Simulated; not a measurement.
# C3As4, a composed functional: a self-consistent calculation at fixed positions

Program: an electronic-structure code (development build), plane waves with its own PAW datasets. The cell is a crystal's, with a point defect. It was generated, and needn't be a real material.

## Input

Lengths are in Å, energies in eV and positions fractional. Keys for the starting density, mixing and convergence are left out.

```yaml
crystal:
  lattice:
    - [5.758977, 0.121331, -0.183103]
    - [0.111952, 5.38452, -0.003585]
    - [-0.102587, -0.002177, 3.263092]
  atoms:
    - { symbol: C, position: [0.210431, 0.012488, 0.264231] }
    - { symbol: C, position: [0.731745, 0.524089, 0.723219] }
    - { symbol: C, position: [0.341937, 0.481824, 0.309051] }
    - { symbol: As, position: [0.553189, 0.192558, 0.257262] }
    - { symbol: As, position: [0.40605, 0.789947, 0.788692] }
    - { symbol: As, position: [0.097282, 0.330101, 0.824045] }
    - { symbol: As, position: [0.931325, 0.720623, 0.252775] }
kpoints:
  mp_grid: { grid: [3, 4, 6], shift: [0.0, 0.0, 0.0] }
magnetization:
  spin_polarized: false
scf:
  occupations: { method: fermi_dirac }
  lower_state_search: "off"
hamiltonian:
  pseudopotentials: { kind: paw }
  xc: { exchange: { rpw86: 0.38, rpbe: 0.62 }, correlation: vwn5 }
basis:
  ecutwfc: 420
```

## Result

- Free energy: -20398.5372 eV per cell, -2914.0767 eV per atom (its zero depends on the PAW datasets)
- Energy extrapolated to zero smearing: -20398.4827 eV per cell
- Valence electrons: 72
- k-points at the start of the run: 38
- Spin: not polarised

Electrons near each atom are the smooth valence density's integral over a sphere (radii in Å: C 1.06, As 1.40). The spheres may overlap, only waves up to 11 Å⁻¹ are summed, and the values aren't ionic charges.

| Atom | Electrons |
|---|---|
| C 1 | 3.60 |
| C 2 | 3.48 |
| C 3 | 3.69 |
| As 4 | 14.15 |
| As 5 | 14.00 |
| As 6 | 14.00 |
| As 7 | 13.98 |

Long-wave Fourier components of the smooth valence density, as its integral over the cell times exp(-iG·r), in electrons:

| h k l | d, Å | Re | Im |
|---|---|---|---|
| 1 0 0 | 5.747 | -2.09 | -7.82 |
| 0 1 0 | 5.381 | -4.12 | 1.66 |
| 1 1 0 | 4.012 | -11.9 | 1.83 |
| 1 -1 0 | 3.848 | -8.31 | -4.20 |
| 0 0 1 | 3.258 | 5.00 | -3.88 |
| 1 0 -1 | 2.914 | -9.08 | -3.45 |
| 2 0 0 | 2.873 | 15.8 | 1.64 |
| 0 1 1 | 2.788 | -2.40 | -6.84 |
| 0 1 -1 | 2.786 | 1.06 | 4.46 |
| 1 0 1 | 2.760 | 13.4 | -3.48 |
| 0 2 0 | 2.691 | -22.6 | 2.32 |
| 1 1 -1 | 2.585 | -33.0 | -4.36 |
| 2 1 0 | 2.580 | -25.5 | 0.24 |
| 1 -1 -1 | 2.541 | 26.2 | 9.12 |

This state isn't known to be the ground state.
